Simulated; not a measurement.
# Na6S8Sb2, a composed functional: a self-consistent calculation at fixed positions

Program: an electronic-structure code (development build), plane waves with its own PAW datasets. The cell is disordered. It was generated, and needn't be a real material.

## Input

Lengths are in Å, energies in eV and positions fractional. Keys for the starting density, mixing and convergence are left out.

```yaml
crystal:
  lattice:
    - [7.070203, 1.247256, 0.305464]
    - [-0.585236, 7.066537, 2.666654]
    - [1.208185, 0.601192, 7.817627]
  atoms:
    - { symbol: Na, position: [0.047097, 0.055963, 0.59037] }
    - { symbol: Na, position: [0.36747, 0.358439, 0.264278] }
    - { symbol: Na, position: [0.493093, 0.72063, 0.662388] }
    - { symbol: Na, position: [0.281149, 0.859829, 0.296046] }
    - { symbol: Na, position: [0.106863, 0.68821, 0.987444] }
    - { symbol: Na, position: [0.214632, 0.264406, 0.951096] }
    - { symbol: S, position: [0.701037, 0.534779, 0.258176] }
    - { symbol: S, position: [0.611592, 0.042096, 0.250952] }
    - { symbol: S, position: [0.517407, 0.745414, 0.012731] }
    - { symbol: S, position: [0.842377, 0.290359, 0.142187] }
    - { symbol: S, position: [0.899634, 0.041305, 0.969132] }
    - { symbol: S, position: [0.829005, 0.533889, 0.817114] }
    - { symbol: S, position: [0.767202, 0.36768, 0.580734] }
    - { symbol: S, position: [0.614965, 0.254322, 0.913817] }
    - { symbol: Sb, position: [0.869336, 0.767761, 0.349035] }
    - { symbol: Sb, position: [0.118401, 0.469523, 0.567703] }
kpoints:
  mp_grid: { grid: [3, 3, 3], shift: [0.5, 0.5, 0.5] }
magnetization:
  spin_polarized: false
scf:
  occupations: { method: fermi_dirac, width: 0.0791 }
  lower_state_search: "off"
hamiltonian:
  pseudopotentials: { kind: paw }
  xc: { exchange: r2scan, correlation: pbesol }
basis:
  ecutwfc: 500
```

## Result

- Free energy: -29225.8214 eV per cell, -1826.6138 eV per atom (its zero depends on the PAW datasets)
- Energy extrapolated to zero smearing: -29225.7297 eV per cell
- Valence electrons: 132
- k-points at the start of the run: 14
- Spin: not polarised

Electrons near each atom are the smooth valence density's integral over a sphere (radii in Å: Na 1.40, S 1.32, Sb 1.40). The spheres may overlap, only waves up to 11 Å⁻¹ are summed, and the values aren't ionic charges.

| Atom | Electrons |
|---|---|
| Na 1 | 8.19 |
| Na 2 | 8.27 |
| Na 3 | 8.21 |
| Na 4 | 8.31 |
| Na 5 | 8.22 |
| Na 6 | 8.28 |
| S 7 | 5.20 |
| S 8 | 5.32 |
| S 9 | 5.17 |
| S 10 | 5.18 |
| S 11 | 5.23 |
| S 12 | 5.18 |
| S 13 | 5.27 |
| S 14 | 5.20 |
| Sb 15 | 12.99 |
| Sb 16 | 13.07 |

Long-wave Fourier components of the smooth valence density, as the integral over the cell of the density times exp(-iG·r), in electrons:

| h k l | d, Å | Re | Im |
|---|---|---|---|
| 0 0 1 | 7.132 | -2.76 | -10.6 |
| 1 0 0 | 7.032 | 15.0 | -0.02 |
| 0 1 0 | 6.922 | -14.2 | 6.18 |
| 0 1 1 | 6.388 | 13.4 | -16.4 |
| 1 0 1 | 5.531 | -4.50 | 7.40 |
| 1 1 1 | 5.218 | 20.5 | 5.76 |
| 1 1 0 | 4.983 | -4.27 | 1.01 |
| 1 -1 0 | 4.885 | 2.65 | 2.50 |
| 1 0 -1 | 4.609 | -11.3 | -6.11 |
| 1 -1 -1 | 4.355 | 11.2 | 0.22 |
| 0 1 -1 | 4.205 | -2.83 | -0.56 |
| 0 1 2 | 3.850 | -10.4 | -1.01 |
| 1 -1 1 | 3.769 | -17.6 | -6.03 |
| 0 2 1 | 3.751 | -2.43 | -2.50 |

This state isn't known to be the ground state.
